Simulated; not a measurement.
# Si2Ag2Sr, r2SCAN: a self-consistent calculation at fixed positions

Program: an electronic-structure code (development build), plane waves with its own PAW datasets. The cell is strained, with displaced atoms. It was generated, and needn't be a real material.

## Input

Lengths are in Å, energies in eV and positions fractional. Keys for the starting density, mixing and convergence are left out.

```yaml
crystal:
  lattice:
    - [0.011559, 4.289072, -0.022758]
    - [4.323957, 0.011559, -0.013623]
    - [2.184056, 2.177542, -5.203639]
  atoms:
    - { symbol: Si, position: [0.382733, 0.391874, 0.229278] }
    - { symbol: Si, position: [0.614574, 0.598927, 0.78726] }
    - { symbol: Ag, position: [0.733977, 0.258502, 0.482557] }
    - { symbol: Ag, position: [0.250307, 0.772339, 0.482099] }
    - { symbol: Sr, position: [0.018224, 0.00442, 0.983682] }
kpoints:
  mp_grid: { grid: [5, 5, 4], shift: [0.5, 0.0, 0.5] }
magnetization:
  spin_polarized: false
scf:
  occupations: { method: fermi_dirac }
  lower_state_search: "off"
hamiltonian:
  pseudopotentials: { kind: paw }
  xc: r2scan
basis:
  ecutwfc: 500
```

## Result

- Free energy: -20042.4983 eV per cell, -4008.4997 eV per atom (its zero depends on the PAW datasets)
- Energy extrapolated to zero smearing: -20042.4711 eV per cell
- Valence electrons: 56
- k-points at the start of the run: 50
- Spin: not polarised

Electrons near each atom are the smooth valence density's integral over a sphere (radii in Å: Si 1.40, Ag 1.40, Sr 1.40). The spheres may overlap, only waves up to 11 Å⁻¹ are summed, and the values aren't ionic charges.

| Atom | Electrons |
|---|---|
| Si 1 | 3.59 |
| Si 2 | 3.42 |
| Ag 3 | 18.27 |
| Ag 4 | 18.27 |
| Sr 5 | 8.10 |

Long-wave Fourier components of the smooth valence density, as its integral over the cell times exp(-iG·r), in electrons:

| h k l | d, Å | Re | Im |
|---|---|---|---|
| 0 0 1 | 5.185 | -24.2 | -2.93 |
| 0 1 1 | 4.000 | 1.92 | 0.51 |
| 0 1 0 | 3.982 | 4.26 | -0.38 |
| 1 0 1 | 3.978 | 4.47 | 0.29 |
| 1 0 0 | 3.949 | 1.60 | -0.80 |
| 1 1 1 | 3.053 | -18.5 | -1.85 |
| 1 -1 0 | 3.037 | -18.4 | -4.18 |
| 0 1 2 | 2.708 | 5.67 | 0.78 |
| 1 0 2 | 2.705 | 3.57 | 0.00 |
| 0 1 -1 | 2.692 | 3.57 | -0.26 |
| 1 0 -1 | 2.678 | 5.80 | -0.89 |
| 1 1 2 | 2.645 | 26.5 | 4.18 |
| 1 -1 1 | 2.624 | 26.1 | 5.81 |
| 1 1 0 | 2.617 | 26.5 | -1.60 |

This state isn't known to be the ground state.
